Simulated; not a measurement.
# S6P2Tl2, PBEsol with spin-orbit coupling: a self-consistent calculation at fixed positions

Program: an electronic-structure code (development build), plane waves with its own PAW datasets. The cell matches entry 7222697 of the Crystallography Open Database, at 1.016 times its volume per atom.

## Input

Lengths are in Å, energies in eV and positions fractional. Keys for the starting density, mixing and convergence are left out.

```yaml
crystal:
  lattice:
    - [0.0, 6.927802, 0.0]
    - [3.986603, -3.463901, 4.532926]
    - [3.986603, 3.463901, -4.532926]
  atoms:
    - { symbol: S, position: [0.5, 0.3051, 0.3051] }
    - { symbol: S, position: [0.5, 0.6949, 0.6949] }
    - { symbol: P, position: [0.3372, 0.3372, 0.6628] }
    - { symbol: P, position: [0.6628, 0.6628, 0.3372] }
    - { symbol: Tl, position: [0.0, 0.7351, 0.7351] }
    - { symbol: Tl, position: [0.0, 0.2649, 0.2649] }
    - { symbol: S, position: [0.4647, 0.222, 0.778] }
    - { symbol: S, position: [0.9793, 0.222, 0.778] }
    - { symbol: S, position: [0.5353, 0.778, 0.222] }
    - { symbol: S, position: [0.0207, 0.778, 0.222] }
kpoints:
  mp_grid: { grid: [3, 3, 3], shift: [0.0, 0.5, 0.5] }
magnetization:
  noncollinear: true
  spin_orbit: true
scf:
  occupations: { method: fermi_dirac }
hamiltonian:
  pseudopotentials: { kind: paw_fr }
  xc: pbesol
basis:
  ecutwfc: 420
```

## Result

- Free energy: -29453.6722 eV per cell, -2945.3672 eV per atom (its zero depends on the PAW datasets)
- Energy extrapolated to zero smearing: -29453.6721 eV per cell
- Valence electrons: 72
- k-points at the start of the run: 8
- Spin: spinor wavefunctions, with every site's spin moment under 0.01 μB

Electrons near each atom are the smooth valence density's integral over a sphere (radii in Å: S 1.32, P 1.39, Tl 1.40). The spheres may overlap, only waves up to 11 Å⁻¹ are summed, and the values aren't ionic charges.

| Atom | Electrons |
|---|---|
| S 1 | 5.45 |
| S 2 | 5.45 |
| P 3 | 5.58 |
| P 4 | 5.58 |
| Tl 5 | 11.11 |
| Tl 6 | 11.11 |
| S 7 | 5.40 |
| S 8 | 5.40 |
| S 9 | 5.40 |
| S 10 | 5.40 |

Long-wave Fourier components of the smooth valence density, as its integral over the cell times exp(-iG·r), in electrons:

| h k l | d, Å | Re | Im |
|---|---|---|---|
| 0 0 1 | 5.987 | -5.78 | 0.00 |
| 0 1 0 | 5.987 | -5.78 | 0.00 |
| 1 0 0 | 5.505 | 8.15 | 0.00 |
| 1 -1 1 | 5.505 | 8.15 | 0.00 |
| 1 0 1 | 5.229 | 8.91 | 0.00 |
| 1 -1 0 | 5.229 | 8.91 | 0.00 |
| 0 1 -1 | 4.533 | 8.72 | 0.00 |
| 0 1 1 | 3.987 | -2.68 | 0.00 |
| 2 -1 1 | 3.464 | 13.1 | 0.00 |
| 1 0 -1 | 3.425 | -1.84 | 0.00 |
| 1 -1 2 | 3.425 | -1.84 | 0.00 |
| 1 1 0 | 3.425 | -1.84 | 0.00 |
| 1 -2 1 | 3.425 | -1.84 | 0.00 |
| 1 -1 -1 | 3.229 | -12.0 | 0.00 |

This state isn't known to be the ground state.
